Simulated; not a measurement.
# O8Ag2N4Gd2, r2SCAN: a self-consistent calculation at fixed positions

Program: an electronic-structure code (development build), plane waves with its own PAW datasets. The cell is a known structure type with other elements put in, at an estimated volume. It was generated, and needn't be a real material.

## Input

Lengths are in Å, energies in eV and positions fractional. Keys for the starting density, mixing and convergence are left out.

```yaml
crystal:
  lattice:
    - [-4.046614, 5.556857, 0.0]
    - [4.046614, 0.0, 5.480013]
    - [4.046614, 5.556857, 0.0]
  atoms:
    - { symbol: O, position: [0.9113, 0.0852, 0.4075] }
    - { symbol: O, position: [0.1739, 0.0852, 0.5073] }
    - { symbol: O, position: [0.5073, 0.9148, 0.1739] }
    - { symbol: O, position: [0.4075, 0.9148, 0.9113] }
    - { symbol: Ag, position: [0.25, 0.5, 0.25] }
    - { symbol: "N", position: [0.5187, 0.0374, 0.9813] }
    - { symbol: "N", position: [0.9813, 0.9626, 0.5187] }
    - { symbol: Gd, position: [0.75, 0.5, 0.75] }
    - { symbol: O, position: [0.7952, 0.471, 0.3964] }
    - { symbol: O, position: [0.6758, 0.471, 0.1326] }
    - { symbol: O, position: [0.1326, 0.529, 0.6758] }
    - { symbol: O, position: [0.3964, 0.529, 0.7952] }
    - { symbol: Gd, position: [0.5, 0.0, 0.5] }
    - { symbol: Ag, position: [0.0, 0.0, 0.0] }
    - { symbol: "N", position: [0.7941, 0.5882, 0.2059] }
    - { symbol: "N", position: [0.2059, 0.4118, 0.7941] }
kpoints:
  mp_grid: { grid: [3, 4, 3], shift: [0.5, 0.5, 0.5] }
magnetization:
  spin_polarized: false
scf:
  occupations: { method: fermi_dirac, width: 0.0233 }
  lower_state_search: standard
hamiltonian:
  pseudopotentials: { kind: paw }
  xc: r2scan
basis:
  ecutwfc: 500
```

## Result

- Free energy: -39963.1098 eV per cell, -2497.6944 eV per atom (its zero depends on the PAW datasets)
- Energy extrapolated to zero smearing: -39963.0967 eV per cell
- Valence electrons: 142
- k-points at the start of the run: 18 (the crystal's symmetry wasn't imposed)
- Spin: not polarised

Electrons near each atom are the smooth valence density's integral over a sphere (radii in Å: O 0.95, Ag 1.40, N 1.02, Gd 1.40). The spheres may overlap, only waves up to 11 Å⁻¹ are summed, and the values aren't ionic charges.

| Atom | Electrons |
|---|---|
| O 1 | 6.00 |
| O 2 | 6.00 |
| O 3 | 6.00 |
| O 4 | 6.00 |
| Ag 5 | 17.80 |
| N 6 | 6.09 |
| N 7 | 6.09 |
| Gd 8 | 15.80 |
| O 9 | 5.97 |
| O 10 | 5.97 |
| O 11 | 5.97 |
| O 12 | 5.97 |
| Gd 13 | 15.73 |
| Ag 14 | 17.92 |
| N 15 | 5.92 |
| N 16 | 5.92 |

Long-wave Fourier components of the smooth valence density, as its integral over the cell times exp(-iG·r), in electrons:

| h k l | d, Å | Re | Im |
|---|---|---|---|
| 0 0 1 | 5.618 | -0.28 | -2.73 |
| 0 1 1 | 5.618 | -0.28 | 2.74 |
| 1 0 0 | 5.618 | -0.28 | -2.73 |
| 1 -1 0 | 5.618 | -0.28 | 2.74 |
| 1 0 1 | 5.557 | -1.35 | 0.00 |
| 0 1 0 | 5.480 | -1.71 | 0.01 |
| 1 -1 -1 | 4.047 | 0.54 | 0.00 |
| 1 1 1 | 3.902 | 27.1 | 0.01 |
| 1 -1 1 | 3.902 | 27.1 | -0.01 |
| 2 -1 0 | 3.271 | 75.7 | 0.00 |
| 0 1 2 | 3.271 | 75.7 | 0.00 |
| 1 0 -1 | 3.255 | 7.06 | 0.00 |
| 1 -2 -1 | 3.255 | 7.04 | 0.00 |
| 2 0 1 | 3.220 | 8.93 | 4.52 |

This state isn't known to be the ground state.
